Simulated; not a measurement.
# Ir4C8Ce4, r2SCAN: a self-consistent calculation at fixed positions

Program: an electronic-structure code (development build), plane waves with its own PAW datasets. The cell is a known structure type with other elements put in, then strained and with its atoms displaced. It was generated, and needn't be a real material.

## Input

Lengths are in Å, energies in eV and positions fractional. Keys for the starting density, mixing and convergence are left out.

```yaml
crystal:
  lattice:
    - [3.895682, 0.053195, 0.01303]
    - [0.053195, 3.769559, 0.008748]
    - [0.050666, 0.034017, 14.828063]
  atoms:
    - { symbol: Ir, position: [0.143913, 0.161696, 0.593024] }
    - { symbol: Ir, position: [0.838594, 0.154289, 0.344545] }
    - { symbol: Ir, position: [0.863095, 0.839282, 0.095274] }
    - { symbol: Ir, position: [0.144677, 0.850998, 0.846286] }
    - { symbol: C, position: [0.139293, 0.172503, 0.460378] }
    - { symbol: C, position: [0.830027, 0.14142, 0.211325] }
    - { symbol: C, position: [0.866053, 0.843994, 0.960097] }
    - { symbol: C, position: [0.165273, 0.856369, 0.707929] }
    - { symbol: C, position: [0.14807, 0.630588, 0.634033] }
    - { symbol: C, position: [0.352249, 0.152773, 0.385512] }
    - { symbol: C, position: [0.838956, 0.351928, 0.13613] }
    - { symbol: C, position: [0.64346, 0.854245, 0.888003] }
    - { symbol: Ce, position: [0.346625, 0.3566, 0.001096] }
    - { symbol: Ce, position: [0.653337, 0.349585, 0.746183] }
    - { symbol: Ce, position: [0.652212, 0.641645, 0.500832] }
    - { symbol: Ce, position: [0.356561, 0.655349, 0.249256] }
kpoints:
  mp_grid: { grid: [5, 5, 2], shift: [0.5, 0.0, 0.5] }
magnetization:
  spin_polarized: false
scf:
  occupations: { method: fermi_dirac }
  lower_state_search: standard
hamiltonian:
  pseudopotentials: { kind: paw }
  xc: r2scan
basis:
  ecutwfc: 500
```

## Result

- Free energy: -76171.8298 eV per cell, -4760.7394 eV per atom (its zero depends on the PAW datasets)
- Energy extrapolated to zero smearing: -76171.5173 eV per cell
- Valence electrons: 148
- k-points at the start of the run: 25
- Spin: not polarised

Electrons near each atom are the smooth valence density's integral over a sphere (radii in Å: Ir 1.40, C 1.06, Ce 1.40). The spheres may overlap, only waves up to 11 Å⁻¹ are summed, and the values aren't ionic charges.

| Atom | Electrons |
|---|---|
| Ir 1 | 16.91 |
| Ir 2 | 16.71 |
| Ir 3 | 16.81 |
| Ir 4 | 16.67 |
| C 5 | 4.41 |
| C 6 | 4.45 |
| C 7 | 4.44 |
| C 8 | 4.35 |
| C 9 | 4.49 |
| C 10 | 4.37 |
| C 11 | 4.49 |
| C 12 | 4.35 |
| Ce 13 | 9.41 |
| Ce 14 | 9.39 |
| Ce 15 | 9.43 |
| Ce 16 | 9.41 |

Long-wave Fourier components of the smooth valence density, as its integral over the cell times exp(-iG·r), in electrons:

| h k l | d, Å | Re | Im |
|---|---|---|---|
| 0 0 1 | 14.828 | -0.28 | -0.41 |
| 0 0 2 | 7.414 | 0.65 | -0.69 |
| 0 0 3 | 4.943 | 0.19 | 0.88 |
| 1 0 0 | 3.894 | 20.6 | 0.69 |
| 1 0 1 | 3.773 | 21.7 | 6.62 |
| 0 1 0 | 3.768 | 17.6 | -0.59 |
| 1 0 -1 | 3.761 | -19.9 | 4.59 |
| 0 0 4 | 3.707 | -14.5 | -20.1 |
| 0 1 1 | 3.656 | -5.32 | 22.2 |
| 0 1 -1 | 3.648 | 7.02 | 22.4 |
| 1 0 2 | 3.457 | 0.44 | -8.00 |
| 1 0 -2 | 3.438 | 1.37 | 5.63 |
| 0 1 2 | 3.365 | -0.42 | 7.32 |
| 0 1 -2 | 3.353 | -0.52 | -7.54 |

This state isn't known to be the ground state.
